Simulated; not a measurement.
# I2Li2O4H8, r2SCAN: a self-consistent calculation at fixed positions

Program: an electronic-structure code (development build), plane waves with its own PAW datasets. The cell is strained, with displaced atoms. It was generated, and needn't be a real material.

## Input

Lengths are in Å, energies in eV and positions fractional. Keys for the starting density, mixing and convergence are left out.

```yaml
crystal:
  lattice:
    - [5.425619, 0.017097, -0.042579]
    - [2.677025, 6.298299, -0.0572]
    - [1.079833, 3.052895, 6.163641]
  atoms:
    - { symbol: I, position: [0.247748, 0.134169, 0.220122] }
    - { symbol: I, position: [0.751465, 0.863517, 0.780463] }
    - { symbol: Li, position: [0.300168, 0.396297, 0.490004] }
    - { symbol: Li, position: [0.700381, 0.585652, 0.524878] }
    - { symbol: O, position: [0.983442, 0.708214, 0.298131] }
    - { symbol: O, position: [0.011754, 0.292419, 0.689965] }
    - { symbol: O, position: [0.599721, 0.480259, 0.317637] }
    - { symbol: O, position: [0.385207, 0.51854, 0.692682] }
    - { symbol: H, position: [0.972907, 0.715704, 0.166594] }
    - { symbol: H, position: [0.027146, 0.284099, 0.840934] }
    - { symbol: H, position: [0.07136, 0.830824, 0.279885] }
    - { symbol: H, position: [0.932472, 0.18772, 0.713757] }
    - { symbol: H, position: [0.575874, 0.622413, 0.174189] }
    - { symbol: H, position: [0.428743, 0.372, 0.813754] }
    - { symbol: H, position: [0.721574, 0.36722, 0.269297] }
    - { symbol: H, position: [0.273843, 0.635472, 0.73965] }
kpoints:
  mp_grid: { grid: [4, 3, 3], shift: [0.0, 0.5, 0.5] }
magnetization:
  spin_polarized: false
scf:
  occupations: { method: fermi_dirac }
  lower_state_search: "off"
hamiltonian:
  pseudopotentials: { kind: paw }
  xc: r2scan
basis:
  ecutwfc: 500
```

## Result

- Free energy: -17875.7452 eV per cell, -1117.2341 eV per atom (its zero depends on the PAW datasets)
- Energy extrapolated to zero smearing: -17875.7452 eV per cell
- Valence electrons: 72
- k-points at the start of the run: 19
- Spin: not polarised

Electrons near each atom are the smooth valence density's integral over a sphere (radii in Å: I 1.40, Li 1.40, O 0.95, H 0.66). The spheres may overlap, only waves up to 11 Å⁻¹ are summed, and the values aren't ionic charges.

| Atom | Electrons |
|---|---|
| I 1 | 15.13 |
| I 2 | 15.14 |
| Li 3 | 3.07 |
| Li 4 | 3.11 |
| O 5 | 6.02 |
| O 6 | 6.03 |
| O 7 | 6.02 |
| O 8 | 6.09 |
| H 9 | 1.24 |
| H 10 | 0.87 |
| H 11 | 0.81 |
| H 12 | 1.20 |
| H 13 | 0.95 |
| H 14 | 1.14 |
| H 15 | 1.07 |
| H 16 | 1.07 |

Long-wave Fourier components of the smooth valence density, as its integral over the cell times exp(-iG·r), in electrons:

| h k l | d, Å | Re | Im |
|---|---|---|---|
| 0 0 1 | 6.189 | -6.48 | 0.19 |
| 0 1 0 | 5.655 | -0.65 | -0.13 |
| 0 1 1 | 5.559 | 1.93 | 0.25 |
| 1 0 0 | 4.983 | 2.53 | -0.23 |
| 1 1 0 | 4.701 | -13.9 | 0.11 |
| 1 1 1 | 4.529 | -17.8 | 0.15 |
| 1 0 -1 | 3.954 | 17.5 | 0.07 |
| 1 0 1 | 3.813 | -15.3 | -0.12 |
| 0 1 -1 | 3.484 | 17.7 | 1.13 |
| 0 1 2 | 3.417 | -16.9 | -0.73 |
| 1 2 1 | 3.310 | 0.60 | -0.23 |
| 1 1 -1 | 3.263 | 5.60 | 0.54 |
| 1 -1 -1 | 3.219 | 29.4 | 0.14 |
| 1 -1 0 | 3.197 | 24.5 | -0.02 |

This state isn't known to be the ground state.
